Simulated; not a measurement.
# PtAl2, a composed functional: a self-consistent calculation at fixed positions

Program: an electronic-structure code (development build), plane waves with its own PAW datasets. The cell is strained, with displaced atoms. It was generated, and needn't be a real material.

## Input

Lengths are in Å, energies in eV and positions fractional. Keys for the starting density, mixing and convergence are left out.

```yaml
crystal:
  lattice:
    - [-0.12052, 2.846953, 2.88291]
    - [2.776775, -0.08309, 2.84548]
    - [2.736476, 2.769224, -0.042791]
  atoms:
    - { symbol: Pt, position: [0.031178, 0.038885, 0.944474] }
    - { symbol: Al, position: [0.160455, 0.244211, 0.267778] }
    - { symbol: Al, position: [0.754164, 0.767712, 0.676835] }
kpoints:
  mp_grid: { grid: [5, 5, 6], shift: [0.5, 0.0, 0.5] }
magnetization:
  spin_polarized: false
scf:
  occupations: { method: fermi_dirac }
  lower_state_search: "off"
hamiltonian:
  pseudopotentials: { kind: paw }
  xc: { exchange: { slater: 0.79, rpw86: 0.21 }, correlation: lyp }
basis:
  ecutwfc: 420
```

## Result

- Free energy: -13255.8112 eV per cell, -4418.6037 eV per atom (its zero depends on the PAW datasets)
- Energy extrapolated to zero smearing: -13255.7946 eV per cell
- Valence electrons: 24
- k-points at the start of the run: 75
- Spin: not polarised

Electrons near each atom are the smooth valence density's integral over a sphere (radii in Å: Pt 1.40, Al 1.40). The spheres may overlap, only waves up to 11 Å⁻¹ are summed, and the values aren't ionic charges.

| Atom | Electrons |
|---|---|
| Pt 1 | 17.68 |
| Al 2 | 3.16 |
| Al 3 | 2.68 |

Long-wave Fourier components of the smooth valence density, as its integral over the cell times exp(-iG·r), in electrons:

| h k l | d, Å | Re | Im |
|---|---|---|---|
| 1 0 0 | 3.382 | 12.3 | -2.26 |
| 0 1 0 | 3.324 | 11.6 | -2.91 |
| 0 0 1 | 3.260 | 10.5 | 3.93 |
| 1 1 1 | 3.195 | 11.3 | -1.18 |
| 1 1 0 | 2.885 | 8.67 | -4.73 |
| 1 0 1 | 2.846 | 9.44 | 1.19 |
| 0 1 1 | 2.813 | 9.41 | 0.94 |
| 1 -1 0 | 2.060 | 6.49 | 0.31 |
| 1 0 -1 | 2.043 | 5.38 | -3.35 |
| 0 1 -1 | 2.029 | 5.10 | -3.54 |
| 2 1 1 | 2.023 | 5.98 | -1.90 |
| 1 2 1 | 1.986 | 5.60 | -2.11 |
| 1 1 2 | 1.946 | 5.47 | 1.37 |
| 2 1 0 | 1.755 | 3.96 | -2.86 |

This state isn't known to be the ground state.
